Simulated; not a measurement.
# Eu4Co4Ni4, a composed functional +U: a self-consistent calculation at fixed positions

Program: an electronic-structure code (development build), plane waves with its own PAW datasets. The cell is disordered. It was generated, and needn't be a real material.

## Input

Lengths are in Å, energies in eV and positions fractional. Keys for the starting density, mixing and convergence are left out.

```yaml
crystal:
  lattice:
    - [5.840679, -0.079639, -0.617966]
    - [-1.618633, 6.28014, -0.850626]
    - [-0.244143, 0.141872, 6.1599]
  symmetry: { detect: false, time_reversal: true }
  atoms:
    - { symbol: Eu, position: [0.465041, 0.118749, 0.590339] }
    - { symbol: Eu, position: [0.619031, 0.113961, 0.112446] }
    - { symbol: Eu, position: [0.184193, 0.748059, 0.830967] }
    - { symbol: Eu, position: [0.8282, 0.586457, 0.37173] }
    - { symbol: Co, position: [0.092371, 0.297911, 0.654628] }
    - { symbol: Co, position: [0.307011, 0.418564, 0.365685] }
    - { symbol: Co, position: [0.56529, 0.610336, 0.709389] }
    - { symbol: Co, position: [0.030531, 0.393055, 0.03831] }
    - { symbol: Ni, position: [0.441423, 0.495775, 0.03328] }
    - { symbol: Ni, position: [0.827629, 0.954663, 0.771665] }
    - { symbol: Ni, position: [0.145285, 0.088616, 0.137945] }
    - { symbol: Ni, position: [0.280547, 0.755478, 0.284244] }
kpoints:
  mp_grid: { grid: [3, 3, 3], shift: [0.0, 0.5, 0.0] }
magnetization:
  spin_polarized: false
scf:
  occupations: { method: fermi_dirac }
hamiltonian:
  pseudopotentials: { kind: paw }
  xc: { exchange: b88, correlation: lda }
  hubbard:
    projectors: all-electron-ortho-atomic
    sites:
      - { species: Co, l: d, u_eff: 2.67 }
      - { species: Eu, l: f, u_eff: 4.26 }
      - { species: Ni, l: d, u_eff: 3.0 }
basis:
  ecutwfc: 420
```

## Result

- Free energy: -79590.7013 eV per cell, -6632.5584 eV per atom (its zero depends on the PAW datasets)
- Energy extrapolated to zero smearing: -79590.4165 eV per cell
- Valence electrons: 208
- k-points at the start of the run: 14
- Spin: not polarised

Electrons near each atom are the smooth valence density's integral over a sphere (radii in Å: Eu 1.40, Co 1.39, Ni 1.38). The spheres may overlap, only waves up to 11 Å⁻¹ are summed, and the values aren't ionic charges.

| Atom | Electrons |
|---|---|
| Eu 1 | 14.82 |
| Eu 2 | 14.84 |
| Eu 3 | 14.87 |
| Eu 4 | 14.75 |
| Co 5 | 16.50 |
| Co 6 | 16.92 |
| Co 7 | 16.65 |
| Co 8 | 16.79 |
| Ni 9 | 17.79 |
| Ni 10 | 17.66 |
| Ni 11 | 17.66 |
| Ni 12 | 17.74 |

Eigenvalues of the Hubbard occupation matrices (for one spin):

- Eu 1 4f: 0.02 0.02 0.03 0.06 1.00 1.00 1.00
- Eu 2 4f: 0.01 0.02 0.03 0.10 1.00 1.00 1.00
- Eu 3 4f: 0.02 0.03 0.03 0.05 1.00 1.00 1.00
- Eu 4 4f: 0.02 0.02 0.03 0.06 1.00 1.00 1.00
- Co 5 3d: 0.65 0.77 0.82 0.89 0.90
- Co 6 3d: 0.72 0.75 0.81 0.83 0.90
- Co 7 3d: 0.69 0.75 0.85 0.86 0.88
- Co 8 3d: 0.72 0.75 0.83 0.84 0.90
- Ni 9 3d: 0.87 0.88 0.91 0.92 0.92
- Ni 10 3d: 0.88 0.89 0.90 0.91 0.94
- Ni 11 3d: 0.82 0.88 0.92 0.93 0.94
- Ni 12 3d: 0.86 0.87 0.91 0.93 0.94

Long-wave Fourier components of the smooth valence density, as its integral over the cell times exp(-iG·r), in electrons:

| h k l | d, Å | Re | Im |
|---|---|---|---|
| 0 1 0 | 6.279 | -19.8 | -7.74 |
| 0 0 1 | 6.042 | 13.8 | -2.71 |
| 1 0 0 | 5.606 | -3.83 | -34.6 |
| 1 -1 0 | 4.868 | 13.9 | 25.0 |
| 0 1 -1 | 4.692 | 12.7 | -16.5 |
| 1 0 -1 | 4.523 | 33.8 | -6.40 |
| 0 1 1 | 4.079 | -2.85 | 6.83 |
| 1 -1 -1 | 3.875 | 13.5 | -3.74 |
| 1 0 1 | 3.792 | -16.0 | -0.14 |
| 1 1 0 | 3.723 | 3.63 | 3.87 |
| 1 -1 1 | 3.712 | -18.7 | 27.9 |
| 1 1 -1 | 3.495 | 27.7 | 3.55 |
| 0 2 0 | 3.140 | 16.2 | -13.7 |
| 1 -2 0 | 3.111 | -33.6 | -5.85 |

This state isn't known to be the ground state.
